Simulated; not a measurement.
# Mn2Bi2, PBE: a self-consistent calculation at fixed positions

Program: an electronic-structure code (development build), plane waves with its own PAW datasets. The cell is strained, with displaced atoms. It was generated, and needn't be a real material.

## Input

Lengths are in Å, energies in eV and positions fractional. Keys for the starting density, mixing and convergence are left out.

```yaml
crystal:
  lattice:
    - [4.100036, 0.110837, 0.044299]
    - [-1.954031, 3.755167, -0.088399]
    - [0.063048, -0.108876, 5.720946]
  atoms:
    - { symbol: Mn, position: [0.997816, 0.997844, 0.997268] }
    - { symbol: Mn, position: [0.008912, 0.004233, 0.519064] }
    - { symbol: Bi, position: [0.348762, 0.714952, 0.257695] }
    - { symbol: Bi, position: [0.674401, 0.346438, 0.732867] }
kpoints:
  mp_grid: { grid: [5, 5, 3], shift: [0.5, 0.5, 0.0] }
magnetization:
  spin_polarized: false
scf:
  occupations: { method: fermi_dirac }
  lower_state_search: "off"
hamiltonian:
  pseudopotentials: { kind: paw }
  xc: pbe
basis:
  ecutwfc: 420
```

## Result

- Free energy: -32587.6181 eV per cell, -8146.9045 eV per atom (its zero depends on the PAW datasets)
- Energy extrapolated to zero smearing: -32587.4581 eV per cell
- Valence electrons: 60
- k-points at the start of the run: 38
- Spin: not polarised

Electrons near each atom are the smooth valence density's integral over a sphere (radii in Å: Mn 1.40, Bi 1.40). The spheres may overlap, only waves up to 11 Å⁻¹ are summed, and the values aren't ionic charges.

| Atom | Electrons |
|---|---|
| Mn 1 | 14.28 |
| Mn 2 | 14.46 |
| Bi 3 | 12.90 |
| Bi 4 | 12.92 |

Long-wave Fourier components of the smooth valence density, as the integral over the cell of the density times exp(-iG·r), in electrons:

| h k l | d, Å | Re | Im |
|---|---|---|---|
| 0 0 1 | 5.717 | -1.82 | 1.78 |
| 0 1 0 | 3.805 | 15.9 | 1.37 |
| 1 0 0 | 3.688 | 13.3 | 0.24 |
| 1 -1 0 | 3.529 | 12.3 | -1.61 |
| 0 1 -1 | 3.223 | -14.5 | 2.24 |
| 0 1 1 | 3.114 | 15.3 | -0.59 |
| 1 0 1 | 3.103 | -13.1 | 2.78 |
| 1 0 -1 | 3.095 | 14.4 | -2.20 |
| 1 -1 1 | 3.054 | 13.7 | 3.83 |
| 1 -1 -1 | 2.954 | -11.8 | -2.19 |
| 0 0 2 | 2.858 | 5.10 | -2.95 |
| 0 1 -2 | 2.327 | 23.0 | 0.16 |
| 1 -1 2 | 2.263 | 21.2 | -1.13 |
| 1 0 2 | 2.263 | 23.5 | -2.14 |

This state isn't known to be the ground state. Spin polarisation was switched off, and a magnetic state may lie much lower.
